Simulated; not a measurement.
# LuCl2, r2SCANh: a self-consistent calculation at fixed positions

Program: an electronic-structure code (development build), plane waves with its own PAW datasets. The cell is a known structure type with other elements put in, then strained and with its atoms displaced. It was generated, and needn't be a real material.

## Input

Lengths are in Å, energies in eV and positions fractional. Keys for the starting density, mixing and convergence are left out.

```yaml
crystal:
  lattice:
    - [0.033511, 3.199756, 3.274252]
    - [3.258483, -0.004872, 3.312636]
    - [3.23372, 3.213376, 0.019891]
  atoms:
    - { symbol: Lu, position: [0.992919, 0.988179, 0.012258] }
    - { symbol: Cl, position: [0.255645, 0.253373, 0.240346] }
    - { symbol: Cl, position: [0.744903, 0.747205, 0.750945] }
kpoints:
  mp_grid: { grid: [3, 3, 3], shift: [0, 0, 0] }
magnetization:
  spin_polarized: false
scf:
  occupations: { method: fermi_dirac, width: 0.0235 }
hamiltonian:
  pseudopotentials: { kind: paw }
  xc: r2scanh
basis:
  ecutwfc: 500
```

## Result

The hybrid ran on the mesh above. Its free energy and density were then corrected to a 5×5×5 mesh, by adding the change that an r2SCAN run showed between the two meshes.

- Free energy: -16914.0987 eV per cell, -5638.0329 eV per atom (its zero depends on the PAW datasets)
- Valence electrons: 39
- k-points at the start of the run: 14
- Spin: not polarised

Electrons near each atom are the smooth valence density's integral over a sphere (radii in Å: Lu 1.40, Cl 1.28). The spheres may overlap, only waves up to 11 Å⁻¹ are summed, and the values aren't ionic charges.

| Atom | Electrons |
|---|---|
| Lu 1 | 22.75 |
| Cl 2 | 6.33 |
| Cl 3 | 6.33 |

Long-wave Fourier components of the smooth valence density, as its integral over the cell times exp(-iG·r), in electrons:

| h k l | d, Å | Re | Im |
|---|---|---|---|
| 0 1 0 | 3.767 | 18.9 | 1.43 |
| 1 1 1 | 3.760 | 19.3 | 0.80 |
| 0 0 1 | 3.730 | 19.3 | -1.47 |
| 1 0 0 | 3.709 | 18.7 | 0.85 |
| 1 1 0 | 3.283 | 10.0 | 2.18 |
| 0 1 1 | 3.229 | 10.1 | -0.25 |
| 1 0 1 | 3.209 | 10.1 | -0.79 |
| 1 2 1 | 2.323 | 18.7 | 1.77 |
| 0 1 -1 | 2.301 | 18.5 | 2.03 |
| 2 1 1 | 2.288 | 18.4 | 1.32 |
| 1 0 -1 | 2.282 | 18.3 | 1.60 |
| 1 1 2 | 2.279 | 18.4 | -0.29 |
| 1 -1 0 | 2.273 | 18.3 | -0.42 |
| 1 2 0 | 1.985 | 12.5 | 2.40 |

This state isn't known to be the ground state.
